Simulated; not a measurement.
# BaMg4Ge3, a composed functional: a self-consistent calculation at fixed positions

Program: an electronic-structure code (development build), plane waves with its own PAW datasets. The cell is disordered. It was generated, and needn't be a real material.

## Input

Lengths are in Å, energies in eV and positions fractional. Keys for the starting density, mixing and convergence are left out.

```yaml
crystal:
  lattice:
    - [5.822174, -1.210572, 0.453075]
    - [1.36291, 4.951706, 0.433932]
    - [0.766822, 0.324485, 6.696868]
  atoms:
    - { symbol: Ba, position: [0.679732, 0.241662, 0.058116] }
    - { symbol: Mg, position: [0.245476, 0.597561, 0.386746] }
    - { symbol: Mg, position: [0.212519, 0.262147, 0.782571] }
    - { symbol: Mg, position: [0.528204, 0.927786, 0.543916] }
    - { symbol: Mg, position: [0.069434, 0.706083, 0.004767] }
    - { symbol: Ge, position: [0.799224, 0.437442, 0.479791] }
    - { symbol: Ge, position: [0.968662, 0.924717, 0.625561] }
    - { symbol: Ge, position: [0.147262, 0.145074, 0.249724] }
kpoints:
  mp_grid: { grid: [3, 4, 3], shift: [0.5, 0.0, 0.0] }
magnetization:
  spin_polarized: false
scf:
  occupations: { method: fermi_dirac }
  lower_state_search: "off"
hamiltonian:
  pseudopotentials: { kind: paw }
  xc: { exchange: r2scan, correlation: pbe }
basis:
  ecutwfc: 500
```

## Result

- Free energy: -26575.6156 eV per cell, -3321.9520 eV per atom (its zero depends on the PAW datasets)
- Energy extrapolated to zero smearing: -26575.5643 eV per cell
- Valence electrons: 92
- k-points at the start of the run: 19
- Spin: not polarised

Electrons near each atom are the smooth valence density's integral over a sphere (radii in Å: Ba 1.40, Mg 1.40, Ge 1.40). The spheres may overlap, only waves up to 11 Å⁻¹ are summed, and the values aren't ionic charges.

| Atom | Electrons |
|---|---|
| Ba 1 | 7.41 |
| Mg 2 | 8.91 |
| Mg 3 | 8.88 |
| Mg 4 | 8.81 |
| Mg 5 | 8.84 |
| Ge 6 | 12.74 |
| Ge 7 | 12.86 |
| Ge 8 | 12.88 |

Long-wave Fourier components of the smooth valence density, as the integral over the cell of the density times exp(-iG·r), in electrons:

| h k l | d, Å | Re | Im |
|---|---|---|---|
| 0 0 1 | 6.567 | -19.2 | -2.93 |
| 1 0 0 | 5.865 | 22.2 | -8.79 |
| 0 1 0 | 5.083 | 5.04 | -6.81 |
| 1 0 1 | 4.793 | -4.17 | -7.06 |
| 0 1 1 | 4.348 | -5.85 | 1.85 |
| 1 0 -1 | 4.049 | 7.42 | -8.85 |
| 1 1 0 | 3.925 | 1.38 | -1.51 |
| 1 1 1 | 3.769 | -9.05 | 7.57 |
| 1 -1 0 | 3.763 | 1.29 | -5.99 |
| 0 1 -1 | 3.756 | 3.96 | -11.6 |
| 0 0 2 | 3.284 | 10.2 | -4.46 |
| 1 -1 -1 | 3.270 | 1.32 | -12.4 |
| 1 -1 1 | 3.260 | 2.50 | 1.77 |
| 1 0 2 | 3.095 | 6.70 | 19.0 |

This state isn't known to be the ground state.
